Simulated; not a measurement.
# I2Sb2Se4Mn2, r2SCAN: a self-consistent calculation at fixed positions

Program: an electronic-structure code (development build), plane waves with its own PAW datasets. The cell is a slab in vacuum. It was generated, and needn't be a real material.

## Input

Lengths are in Å, energies in eV and positions fractional. Keys for the starting density, mixing and convergence are left out.

```yaml
crystal:
  lattice:
    - [4.26732, 0.0, 0.0]
    - [-1.500075, 6.659761, 0.0]
    - [0.0, 0.0, 25.36850464]
  atoms:
    - { symbol: I, position: [0.440827, 0.823016, 0.60022937] }
    - { symbol: I, position: [0.665882, 0.370836, 0.66493886] }
    - { symbol: Sb, position: [0.29931, 0.584438, 0.36665899] }
    - { symbol: Sb, position: [0.745954, 0.471331, 0.5082409] }
    - { symbol: Se, position: [0.108247, 0.202049, 0.53008617] }
    - { symbol: Se, position: [0.959407, 0.860183, 0.33506114] }
    - { symbol: Se, position: [0.33546, 0.773597, 0.46008012] }
    - { symbol: Se, position: [0.677502, 0.313144, 0.42060476] }
    - { symbol: Mn, position: [0.008965, 0.032705, 0.43171891], spin: 4.5 }
    - { symbol: Mn, position: [0.058087, 0.083319, 0.63478203], spin: -4.5 }
kpoints:
  mp_grid: { grid: [4, 3, 1], shift: [0.5, 0.0, 0.0] }
magnetization:
  spin_polarized: true
scf:
  occupations: { method: fermi_dirac, width: 0.0334 }
hamiltonian:
  pseudopotentials: { kind: paw }
  xc: r2scan
efield:
  axis: 3
  dipole_correction: true
basis:
  ecutwfc: 500
```

## Result

- Free energy: -57779.0766 eV per cell, -5777.9077 eV per atom (its zero depends on the PAW datasets)
- Energy extrapolated to zero smearing: -57779.0766 eV per cell
- Valence electrons: 158
- k-points at the start of the run: 6
- Spin: collinear
- Total spin moment of the cell: about 0.0 μB

Electrons near each atom are the smooth valence density's integral over a sphere (radii in Å: I 1.40, Sb 1.40, Se 1.40, Mn 1.40). The spheres may overlap, only waves up to 11 Å⁻¹ are summed, and the values aren't ionic charges. The spin moments are the program's own, from other spheres that don't overlap.

| Atom | Electrons | Spin moment, μB |
|---|---|---|
| I 1 | 15.12 | -0.03 |
| I 2 | 15.09 | -0.04 |
| Sb 3 | 12.83 | 0.02 |
| Sb 4 | 12.92 | 0.02 |
| Se 5 | 15.00 | 0.01 |
| Se 6 | 14.90 | 0.01 |
| Se 7 | 15.01 | 0.02 |
| Se 8 | 15.14 | 0.01 |
| Mn 9 | 13.82 | 4.37 |
| Mn 10 | 13.67 | -4.52 |

Long-wave Fourier components of the smooth valence density, as its integral over the cell times exp(-iG·r), in electrons:

| h k l | d, Å | Re | Im |
|---|---|---|---|
| 0 0 1 | 25.369 | -123 | -3.10 |
| 0 0 2 | 12.684 | 46.8 | 7.85 |
| 0 0 3 | 8.456 | 16.1 | -13.8 |
| 0 1 0 | 6.660 | 7.45 | -4.41 |
| 0 1 1 | 6.441 | 14.0 | 6.06 |
| 0 1 -1 | 6.441 | -25.6 | 4.65 |
| 0 0 4 | 6.342 | -30.5 | 18.4 |
| 0 1 2 | 5.896 | -17.2 | -13.0 |
| 0 1 -2 | 5.896 | 19.6 | -1.99 |
| 0 1 3 | 5.232 | 2.96 | 19.1 |
| 0 1 -3 | 5.232 | 8.00 | -0.95 |
| 0 0 5 | 5.074 | 7.37 | -19.1 |
| 0 1 4 | 4.593 | 8.08 | -13.7 |
| 0 1 -4 | 4.593 | -31.8 | -3.19 |

This state isn't known to be the ground state.
